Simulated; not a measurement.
# C4P2Cd10, r2SCAN: a self-consistent calculation at fixed positions

Program: an electronic-structure code (development build), plane waves with its own PAW datasets. The cell is a known structure type with other elements put in, at an estimated volume. It was generated, and needn't be a real material.

## Input

Lengths are in Å, energies in eV and positions fractional. Keys for the starting density, mixing and convergence are left out.

```yaml
crystal:
  lattice:
    - [0.0, 6.63407, 0.0]
    - [6.63407, 0.0, 0.0]
    - [3.317035, 3.317035, -6.251661]
  atoms:
    - { symbol: C, position: [0.875, 0.375, 0.0] }
    - { symbol: C, position: [0.375, 0.125, 0.0] }
    - { symbol: C, position: [0.125, 0.625, 0.0] }
    - { symbol: C, position: [0.625, 0.875, 0.0] }
    - { symbol: P, position: [0.25, 0.25, 0.5] }
    - { symbol: P, position: [0.75, 0.75, 0.5] }
    - { symbol: Cd, position: [0.0, 0.0, 0.0] }
    - { symbol: Cd, position: [0.5, 0.5, 0.0] }
    - { symbol: Cd, position: [0.809, 0.309, 0.72] }
    - { symbol: Cd, position: [0.309, 0.471, 0.72] }
    - { symbol: Cd, position: [0.471, 0.971, 0.72] }
    - { symbol: Cd, position: [0.971, 0.809, 0.72] }
    - { symbol: Cd, position: [0.691, 0.529, 0.28] }
    - { symbol: Cd, position: [0.191, 0.691, 0.28] }
    - { symbol: Cd, position: [0.029, 0.191, 0.28] }
    - { symbol: Cd, position: [0.529, 0.029, 0.28] }
kpoints:
  mp_grid: { grid: [3, 3, 3], shift: [0.0, 0.0, 0.5] }
magnetization:
  spin_polarized: false
scf:
  occupations: { method: gaussian, width: 0.1955 }
  lower_state_search: "off"
hamiltonian:
  pseudopotentials: { kind: paw }
  xc: r2scan
total_charge: -1
basis:
  ecutwfc: 500
```

## Result

- Free energy: -85176.1073 eV per cell, -5323.5067 eV per atom (its zero depends on the PAW datasets)
- Energy extrapolated to zero smearing: -85176.0243 eV per cell
- Valence electrons: 227
- k-points at the start of the run: 6
- Spin: not polarised

Electrons near each atom are the smooth valence density's integral over a sphere (radii in Å: C 1.06, P 1.39, Cd 1.40). The spheres may overlap, only waves up to 11 Å⁻¹ are summed, and the values aren't ionic charges.

| Atom | Electrons |
|---|---|
| C 1 | 3.36 |
| C 2 | 3.36 |
| C 3 | 3.36 |
| C 4 | 3.36 |
| P 5 | 4.49 |
| P 6 | 4.49 |
| Cd 7 | 18.77 |
| Cd 8 | 18.77 |
| Cd 9 | 18.72 |
| Cd 10 | 18.72 |
| Cd 11 | 18.72 |
| Cd 12 | 18.72 |
| Cd 13 | 18.72 |
| Cd 14 | 18.72 |
| Cd 15 | 18.72 |
| Cd 16 | 18.72 |

Long-wave Fourier components of the smooth valence density, as its integral over the cell times exp(-iG·r), in electrons:

| h k l | d, Å | Re | Im |
|---|---|---|---|
| 0 0 1 | 6.252 | 15.3 | 0.00 |
| 1 1 1 | 4.691 | 1.84 | 0.00 |
| 1 -1 0 | 4.691 | 1.84 | 0.00 |
| 1 1 0 | 3.752 | 25.0 | 0.00 |
| 1 1 2 | 3.752 | 25.0 | 0.00 |
| 1 -1 1 | 3.752 | 25.0 | 0.00 |
| 1 -1 -1 | 3.752 | 25.0 | 0.00 |
| 0 2 1 | 3.317 | -27.2 | 0.00 |
| 2 0 1 | 3.317 | -27.2 | 0.00 |
| 0 0 2 | 3.126 | -61.5 | 0.00 |
| 0 2 0 | 2.930 | 33.4 | 0.00 |
| 0 2 2 | 2.930 | 33.4 | 0.00 |
| 2 0 0 | 2.930 | 33.4 | 0.00 |
| 2 0 2 | 2.930 | 33.4 | 0.00 |

This state isn't known to be the ground state.
